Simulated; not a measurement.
# BrI2NLi6, PBEsol: a self-consistent calculation at fixed positions

Program: an electronic-structure code (development build), plane waves with its own PAW datasets. The cell is strained, with displaced atoms. It was generated, and needn't be a real material.

## Input

Lengths are in Å, energies in eV and positions fractional. Keys for the starting density, mixing and convergence are left out.

```yaml
crystal:
  lattice:
    - [-0.054338, 4.673886, 4.656829]
    - [4.648884, -0.043426, 4.645917]
    - [4.550909, 4.564998, 0.05455]
  atoms:
    - { symbol: Br, position: [0.005638, 0.003897, 0.013024] }
    - { symbol: I, position: [0.752484, 0.771508, 0.725552] }
    - { symbol: I, position: [0.249015, 0.251273, 0.249906] }
    - { symbol: "N", position: [0.507613, 0.500294, 0.503703] }
    - { symbol: Li, position: [0.684246, 0.33393, 0.678562] }
    - { symbol: Li, position: [0.687528, 0.345893, 0.297895] }
    - { symbol: Li, position: [0.332053, 0.662884, 0.314275] }
    - { symbol: Li, position: [0.311783, 0.693372, 0.674449] }
    - { symbol: Li, position: [0.677322, 0.711092, 0.318544] }
    - { symbol: Li, position: [0.318284, 0.313433, 0.686415] }
kpoints:
  mp_grid: { grid: [4, 4, 4], shift: [0.0, 0.5, 0.0] }
magnetization:
  spin_polarized: false
scf:
  occupations: { method: fermi_dirac }
  lower_state_search: "off"
hamiltonian:
  pseudopotentials: { kind: paw }
  xc: pbesol
basis:
  ecutwfc: 420
```

## Result

- Free energy: -19205.5114 eV per cell, -1920.5511 eV per atom (its zero depends on the PAW datasets)
- Energy extrapolated to zero smearing: -19205.5114 eV per cell
- Valence electrons: 64
- k-points at the start of the run: 32
- Spin: not polarised

Electrons near each atom are the smooth valence density's integral over a sphere (radii in Å: Br 1.40, I 1.40, N 1.02, Li 1.40). The spheres may overlap, only waves up to 11 Å⁻¹ are summed, and the values aren't ionic charges.

| Atom | Electrons |
|---|---|
| Br 1 | 6.07 |
| I 2 | 15.09 |
| I 3 | 15.09 |
| N 4 | 5.14 |
| Li 5 | 3.70 |
| Li 6 | 3.60 |
| Li 7 | 3.53 |
| Li 8 | 3.51 |
| Li 9 | 3.30 |
| Li 10 | 3.36 |

Long-wave Fourier components of the smooth valence density, as its integral over the cell times exp(-iG·r), in electrons:

| h k l | d, Å | Re | Im |
|---|---|---|---|
| 1 0 0 | 5.413 | -5.20 | 0.12 |
| 0 1 0 | 5.397 | -3.83 | 0.11 |
| 1 1 1 | 5.330 | -4.96 | -0.18 |
| 0 0 1 | 5.246 | -7.39 | -0.66 |
| 1 0 1 | 4.639 | -10.9 | -2.39 |
| 0 1 1 | 4.625 | -11.1 | -0.95 |
| 1 1 0 | 4.624 | -11.3 | 0.98 |
| 1 -1 0 | 3.331 | 28.9 | 1.41 |
| 2 1 1 | 3.299 | 27.9 | -0.94 |
| 1 2 1 | 3.286 | 27.8 | -1.63 |
| 1 0 -1 | 3.254 | 27.5 | -1.84 |
| 0 1 -1 | 3.252 | 27.3 | -3.49 |
| 1 1 2 | 3.223 | 27.2 | 0.07 |
| 2 0 1 | 2.830 | 0.51 | -0.31 |

This state isn't known to be the ground state.
